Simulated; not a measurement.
# Sb2Cd2Br2Se4, a composed functional: a self-consistent calculation at fixed positions

Program: an electronic-structure code (development build), plane waves with its own PAW datasets. The cell is a known structure type with other elements put in, at an estimated volume. It was generated, and needn't be a real material.

## Input

Lengths are in Å, energies in eV and positions fractional. Keys for the starting density, mixing and convergence are left out.

```yaml
crystal:
  lattice:
    - [0.0, 3.984042, 0.0]
    - [6.556288, -1.992021, 0.0]
    - [0.189675, 0.0, -9.789524]
  atoms:
    - { symbol: Sb, position: [0.28673, 0.57346, 0.31185] }
    - { symbol: Sb, position: [0.71327, 0.42654, 0.68815] }
    - { symbol: Cd, position: [0.0, 0.0, 0.0] }
    - { symbol: Cd, position: [0.0, 0.0, 0.5] }
    - { symbol: Br, position: [0.36487, 0.72974, 0.92411] }
    - { symbol: Br, position: [0.63513, 0.27026, 0.07589] }
    - { symbol: Se, position: [0.35424, 0.70848, 0.54971] }
    - { symbol: Se, position: [0.64576, 0.29152, 0.45029] }
    - { symbol: Se, position: [0.91539, 0.83078, 0.25877] }
    - { symbol: Se, position: [0.08461, 0.16922, 0.74123] }
kpoints:
  mp_grid: { grid: [4, 2, 1], shift: [0, 0, 0] }
magnetization:
  spin_polarized: false
scf:
  occupations: { method: cold, width: 0.0187 }
hamiltonian:
  pseudopotentials: { kind: paw }
  xc: { preset: r2scan0, exx: 0.364 }
basis:
  ecutwfc: 500
```

## Result

The hybrid ran on the mesh above. Its free energy and density were then corrected to a 5×3×2 mesh, by adding the change that an r2SCAN run showed between the two meshes.

- Free energy: -57032.0657 eV per cell, -5703.2066 eV per atom (its zero depends on the PAW datasets)
- Valence electrons: 148
- k-points at the start of the run: 6
- Spin: not polarised

Electrons near each atom are the smooth valence density's integral over a sphere (radii in Å: Sb 1.40, Cd 1.40, Br 1.40, Se 1.40). The spheres may overlap, only waves up to 11 Å⁻¹ are summed, and the values aren't ionic charges.

| Atom | Electrons |
|---|---|
| Sb 1 | 12.97 |
| Sb 2 | 12.97 |
| Cd 3 | 18.57 |
| Cd 4 | 18.70 |
| Br 5 | 6.10 |
| Br 6 | 6.10 |
| Se 7 | 15.15 |
| Se 8 | 15.15 |
| Se 9 | 15.14 |
| Se 10 | 15.14 |

Long-wave Fourier components of the smooth valence density, as its integral over the cell times exp(-iG·r), in electrons:

| h k l | d, Å | Re | Im |
|---|---|---|---|
| 0 0 1 | 9.790 | -30.0 | 0.00 |
| 0 1 0 | 6.555 | 18.0 | 0.00 |
| 0 1 1 | 5.496 | 34.5 | 0.00 |
| 0 1 -1 | 5.399 | -8.06 | 0.00 |
| 0 0 2 | 4.895 | 17.9 | 0.00 |
| 0 1 2 | 3.959 | 24.9 | 0.00 |
| 0 1 -2 | 3.886 | 27.9 | 0.00 |
| 1 0 0 | 3.812 | 26.8 | 0.00 |
| 1 -1 0 | 3.812 | 26.8 | 0.00 |
| 1 0 1 | 3.559 | 12.7 | 0.00 |
| 1 -1 -1 | 3.559 | 12.7 | 0.00 |
| 1 0 -1 | 3.545 | 7.32 | 0.00 |
| 1 -1 1 | 3.545 | 7.32 | 0.00 |
| 0 2 0 | 3.277 | 1.13 | 0.00 |

This state isn't known to be the ground state.
